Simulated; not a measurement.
# H2Sn2Ga2Ca2, PBE: a self-consistent calculation at fixed positions

Program: an electronic-structure code (development build), plane waves with its own PAW datasets. The cell is strained, with displaced atoms. It was generated, and needn't be a real material.

## Input

Lengths are in Å, energies in eV and positions fractional. Keys for the starting density, mixing and convergence are left out.

```yaml
crystal:
  lattice:
    - [2.134212, 3.7545, -4.806599]
    - [-2.160902, 3.754642, -0.011672]
    - [2.185325, 3.753474, 4.828373]
  atoms:
    - { symbol: H, position: [0.365226, 0.659391, 0.323613] }
    - { symbol: H, position: [0.840304, 0.64152, 0.816392] }
    - { symbol: Sn, position: [0.432895, 0.321081, 0.88535] }
    - { symbol: Sn, position: [0.942769, 0.323103, 0.401393] }
    - { symbol: Ga, position: [0.018794, 0.660208, 0.630368] }
    - { symbol: Ga, position: [0.521069, 0.700306, 0.136192] }
    - { symbol: Ca, position: [0.9848, 0.019741, 0.013408] }
    - { symbol: Ca, position: [0.51015, 0.990647, 0.499074] }
kpoints:
  mp_grid: { grid: [3, 5, 3], shift: [0.5, 0.5, 0.0] }
magnetization:
  spin_polarized: false
scf:
  occupations: { method: fermi_dirac }
  lower_state_search: "off"
hamiltonian:
  pseudopotentials: { kind: paw }
  xc: pbe
basis:
  ecutwfc: 420
```

## Result

- Free energy: -23282.5742 eV per cell, -2910.3218 eV per atom (its zero depends on the PAW datasets)
- Energy extrapolated to zero smearing: -23282.5732 eV per cell
- Valence electrons: 76
- k-points at the start of the run: 23
- Spin: not polarised

Electrons near each atom are the smooth valence density's integral over a sphere (radii in Å: H 0.66, Sn 1.40, Ga 1.40, Ca 1.40). The spheres may overlap, only waves up to 11 Å⁻¹ are summed, and the values aren't ionic charges.

| Atom | Electrons |
|---|---|
| H 1 | 0.67 |
| H 2 | 0.66 |
| Sn 3 | 12.46 |
| Sn 4 | 12.49 |
| Ga 5 | 12.33 |
| Ga 6 | 12.33 |
| Ca 7 | 8.41 |
| Ca 8 | 8.42 |

Long-wave Fourier components of the smooth valence density, as its integral over the cell times exp(-iG·r), in electrons:

| h k l | d, Å | Re | Im |
|---|---|---|---|
| 0 0 1 | 5.939 | -1.13 | -0.06 |
| 1 0 0 | 5.887 | 0.14 | 0.89 |
| 1 0 -1 | 4.817 | -21.3 | -7.85 |
| 1 1 0 | 3.959 | -3.39 | -1.20 |
| 0 1 1 | 3.943 | 3.71 | -2.90 |
| 1 1 1 | 3.754 | -8.76 | -3.59 |
| 0 1 0 | 3.745 | -4.98 | 1.55 |
| 1 0 1 | 3.744 | -8.73 | 0.79 |
| 1 1 -1 | 2.970 | 37.7 | 6.14 |
| 0 0 2 | 2.969 | 11.8 | -2.05 |
| 2 1 0 | 2.962 | 12.0 | 1.18 |
| 1 0 -2 | 2.961 | 1.30 | 2.52 |
| 0 1 2 | 2.961 | 39.7 | -6.77 |
| 1 -1 -1 | 2.944 | 7.52 | 1.34 |

This state isn't known to be the ground state.
